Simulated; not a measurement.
# O8Ag6As2, a composed functional: a self-consistent calculation at fixed positions

Program: an electronic-structure code (development build), plane waves with its own PAW datasets. The cell is strained, with displaced atoms. It was generated, and needn't be a real material. It carries a charge of +2 e.

## Input

Lengths are in Å, energies in eV and positions fractional. Keys for the starting density, mixing and convergence are left out.

```yaml
crystal:
  lattice:
    - [6.126699, -0.001938, -0.109217]
    - [-0.001938, 6.352528, 0.029065]
    - [-0.109217, 0.029065, 6.140255]
  atoms:
    - { symbol: O, position: [0.360294, 0.338521, 0.355155] }
    - { symbol: O, position: [0.843282, 0.158465, 0.166441] }
    - { symbol: O, position: [0.66132, 0.662261, 0.331846] }
    - { symbol: O, position: [0.139143, 0.833123, 0.144284] }
    - { symbol: O, position: [0.333123, 0.672098, 0.644745] }
    - { symbol: O, position: [0.856234, 0.857826, 0.87033] }
    - { symbol: O, position: [0.660473, 0.347032, 0.659637] }
    - { symbol: O, position: [0.165974, 0.142574, 0.868504] }
    - { symbol: Ag, position: [0.504373, 0.257314, 0.003277] }
    - { symbol: Ag, position: [0.741193, 0.996223, 0.489479] }
    - { symbol: Ag, position: [0.514234, 0.753878, 0.998603] }
    - { symbol: Ag, position: [0.242232, 0.992893, 0.512742] }
    - { symbol: Ag, position: [0.999135, 0.508445, 0.254738] }
    - { symbol: Ag, position: [0.986082, 0.501229, 0.739821] }
    - { symbol: As, position: [0.01475, 0.00085, 0.998055] }
    - { symbol: As, position: [0.497962, 0.477358, 0.498301] }
kpoints:
  mp_grid: { grid: [3, 3, 3], shift: [0.5, 0.0, 0.5] }
magnetization:
  spin_polarized: false
scf:
  occupations: { method: fermi_dirac }
  lower_state_search: "off"
hamiltonian:
  pseudopotentials: { kind: paw }
  xc: { exchange: { rpw86: 0.61, b88: 0.39 }, correlation: pbe }
total_charge: 2
basis:
  ecutwfc: 420
```

## Result

- Free energy: -60090.1164 eV per cell, -3755.6323 eV per atom (its zero depends on the PAW datasets)
- Energy extrapolated to zero smearing: -60089.9448 eV per cell
- Valence electrons: 190
- k-points at the start of the run: 14
- Spin: not polarised

Electrons near each atom are the smooth valence density's integral over a sphere (radii in Å: O 0.95, Ag 1.40, As 1.40). The spheres may overlap, only waves up to 11 Å⁻¹ are summed, and the values aren't ionic charges.

| Atom | Electrons |
|---|---|
| O 1 | 5.98 |
| O 2 | 5.58 |
| O 3 | 5.55 |
| O 4 | 5.85 |
| O 5 | 5.55 |
| O 6 | 5.91 |
| O 7 | 5.79 |
| O 8 | 5.92 |
| Ag 9 | 17.75 |
| Ag 10 | 17.71 |
| Ag 11 | 17.72 |
| Ag 12 | 17.73 |
| Ag 13 | 17.72 |
| Ag 14 | 17.73 |
| As 15 | 18.35 |
| As 16 | 17.09 |

Long-wave Fourier components of the smooth valence density, as the integral over the cell of the density times exp(-iG·r), in electrons:

| h k l | d, Å | Re | Im |
|---|---|---|---|
| 0 1 0 | 6.352 | 0.94 | 0.83 |
| 0 0 1 | 6.137 | -0.20 | -1.20 |
| 1 0 0 | 6.124 | 0.57 | 2.42 |
| 0 1 1 | 4.434 | 8.06 | 2.06 |
| 1 0 -1 | 4.414 | 3.21 | 0.64 |
| 1 -1 0 | 4.410 | 5.87 | -6.91 |
| 1 1 0 | 4.408 | 6.19 | 1.23 |
| 0 1 -1 | 4.393 | 7.35 | 0.31 |
| 1 0 1 | 4.260 | 8.03 | 1.21 |
| 1 -1 -1 | 3.637 | 1.93 | 1.17 |
| 1 1 -1 | 3.613 | -4.45 | -3.58 |
| 1 1 1 | 3.548 | 5.47 | -1.33 |
| 1 -1 1 | 3.528 | 7.68 | -1.66 |
| 0 2 0 | 3.176 | 31.6 | 5.19 |

This state isn't known to be the ground state.
